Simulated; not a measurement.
# Tl2Bi2Cl2Sb4, a composed functional: a self-consistent calculation at fixed positions

Program: an electronic-structure code (development build), plane waves with its own PAW datasets. The cell is a known structure type with other elements put in, at an estimated volume. It was generated, and needn't be a real material.

## Input

Lengths are in Å, energies in eV and positions fractional. Keys for the starting density, mixing and convergence are left out.

```yaml
crystal:
  lattice:
    - [-6.347739, 0.0, 0.0]
    - [0.0, -6.289078, 0.0]
    - [3.173869, 0.0, 7.008233]
  atoms:
    - { symbol: Tl, position: [0.385, 0.75, 0.77] }
    - { symbol: Tl, position: [0.615, 0.25, 0.23] }
    - { symbol: Bi, position: [0.09, 0.75, 0.18] }
    - { symbol: Bi, position: [0.91, 0.25, 0.82] }
    - { symbol: Cl, position: [0.75, 0.75, 0.5] }
    - { symbol: Cl, position: [0.25, 0.25, 0.5] }
    - { symbol: Sb, position: [0.75, 0.0, 0.0] }
    - { symbol: Sb, position: [0.25, 0.5, 0.0] }
    - { symbol: Sb, position: [0.25, 0.0, 0.0] }
    - { symbol: Sb, position: [0.75, 0.5, 0.0] }
kpoints:
  mp_grid: { grid: [2, 2, 2], shift: [0, 0, 0] }
magnetization:
  spin_polarized: false
scf:
  occupations: { method: methfessel_paxton, width: 0.0146 }
hamiltonian:
  pseudopotentials: { kind: paw }
  xc:
    exchange: hjs_pbesol
    correlation: pbesol
    exx: { coeff: 0.258, omega: 0.215 }
basis:
  ecutwfc: 420
```

## Result

The hybrid ran on the mesh above. Its free energy and density were then corrected to a 3×3×3 mesh, by adding the change that a PBEsol run showed between the two meshes.

- Free energy: -75110.2348 eV per cell, -7511.0235 eV per atom (its zero depends on the PAW datasets)
- Valence electrons: 130
- k-points at the start of the run: 6
- Spin: not polarised

Electrons near each atom are the smooth valence density's integral over a sphere (radii in Å: Tl 1.40, Bi 1.40, Cl 1.28, Sb 1.40). The spheres may overlap, only waves up to 11 Å⁻¹ are summed, and the values aren't ionic charges.

| Atom | Electrons |
|---|---|
| Tl 1 | 11.45 |
| Tl 2 | 11.45 |
| Bi 3 | 13.32 |
| Bi 4 | 13.32 |
| Cl 5 | 6.12 |
| Cl 6 | 6.12 |
| Sb 7 | 13.51 |
| Sb 8 | 13.51 |
| Sb 9 | 13.51 |
| Sb 10 | 13.51 |

Long-wave Fourier components of the smooth valence density, as its integral over the cell times exp(-iG·r), in electrons:

| h k l | d, Å | Re | Im |
|---|---|---|---|
| 0 0 1 | 7.008 | 54.4 | 0.00 |
| 1 0 0 | 5.782 | 4.66 | 0.00 |
| 1 0 -1 | 5.782 | 4.66 | 0.00 |
| 0 1 1 | 4.681 | 0.84 | 0.00 |
| 0 1 -1 | 4.681 | -0.84 | 0.00 |
| 1 1 0 | 4.257 | 13.1 | 0.00 |
| 1 1 -1 | 4.257 | -13.1 | 0.00 |
| 1 -1 0 | 4.257 | -13.1 | 0.00 |
| 1 -1 -1 | 4.257 | 13.1 | 0.00 |
| 1 0 1 | 3.763 | 7.07 | 0.00 |
| 1 0 -2 | 3.763 | 7.07 | 0.00 |
| 0 0 2 | 3.504 | 21.5 | 0.00 |
| 1 1 1 | 3.229 | 37.2 | 0.00 |
| 1 -1 1 | 3.229 | -37.2 | 0.00 |

This state isn't known to be the ground state.
